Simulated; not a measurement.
# O3LaV, PBE: a self-consistent calculation at fixed positions

Program: an electronic-structure code (development build), plane waves with its own PAW datasets. The cell matches entry 4124856 of the Crystallography Open Database, at 1.049 times its volume per atom.

## Input

Lengths are in Å, energies in eV and positions fractional. Keys for the starting density, mixing and convergence are left out.

```yaml
crystal:
  lattice:
    - [3.972715, 0.0, 0.0]
    - [0.0, 3.972715, 0.0]
    - [0.0, 0.0, 3.972715]
  atoms:
    - { symbol: O, position: [0.5, 0.5, 0.0] }
    - { symbol: O, position: [0.0, 0.5, 0.5] }
    - { symbol: O, position: [0.5, 0.0, 0.5] }
    - { symbol: La, position: [0.0, 0.0, 0.0] }
    - { symbol: V, position: [0.5, 0.5, 0.5] }
kpoints:
  mp_grid: { grid: [5, 5, 5], shift: [0.0, 0.0, 0.0] }
magnetization:
  spin_polarized: false
scf:
  occupations: { method: gaussian, width: 0.0497 }
  lower_state_search: "off"
hamiltonian:
  pseudopotentials: { kind: paw }
  xc: pbe
basis:
  ecutwfc: 420
```

## Result

- Free energy: -10871.5266 eV per cell, -2174.3053 eV per atom (its zero depends on the PAW datasets)
- Energy extrapolated to zero smearing: -10871.5239 eV per cell
- Valence electrons: 42
- k-points at the start of the run: 10
- Spin: not polarised

Electrons near each atom are the smooth valence density's integral over a sphere (radii in Å: O 0.95, La 1.40, V 1.40). The spheres may overlap, only waves up to 11 Å⁻¹ are summed, and the values aren't ionic charges.

| Atom | Electrons |
|---|---|
| O 1 | 5.69 |
| O 2 | 5.69 |
| O 3 | 5.69 |
| La 4 | 8.09 |
| V 5 | 13.07 |

Long-wave Fourier components of the smooth valence density, as the integral over the cell of the density times exp(-iG·r), in electrons:

| h k l | d, Å | Re | Im |
|---|---|---|---|
| 0 0 1 | 3.973 | -9.06 | 0.00 |
| 0 1 0 | 3.973 | -9.06 | 0.00 |
| 1 0 0 | 3.973 | -9.06 | 0.00 |
| 0 1 1 | 2.809 | 7.14 | 0.00 |
| 0 1 -1 | 2.809 | 7.14 | 0.00 |
| 1 0 1 | 2.809 | 7.14 | 0.00 |
| 1 0 -1 | 2.809 | 7.14 | 0.00 |
| 1 1 0 | 2.809 | 7.14 | 0.00 |
| 1 -1 0 | 2.809 | 7.14 | 0.00 |
| 1 1 1 | 2.294 | 6.43 | 0.00 |
| 1 1 -1 | 2.294 | 6.43 | 0.00 |
| 1 -1 1 | 2.294 | 6.43 | 0.00 |
| 1 -1 -1 | 2.294 | 6.43 | 0.00 |
| 0 0 2 | 1.986 | 15.9 | 0.00 |

This state isn't known to be the ground state.
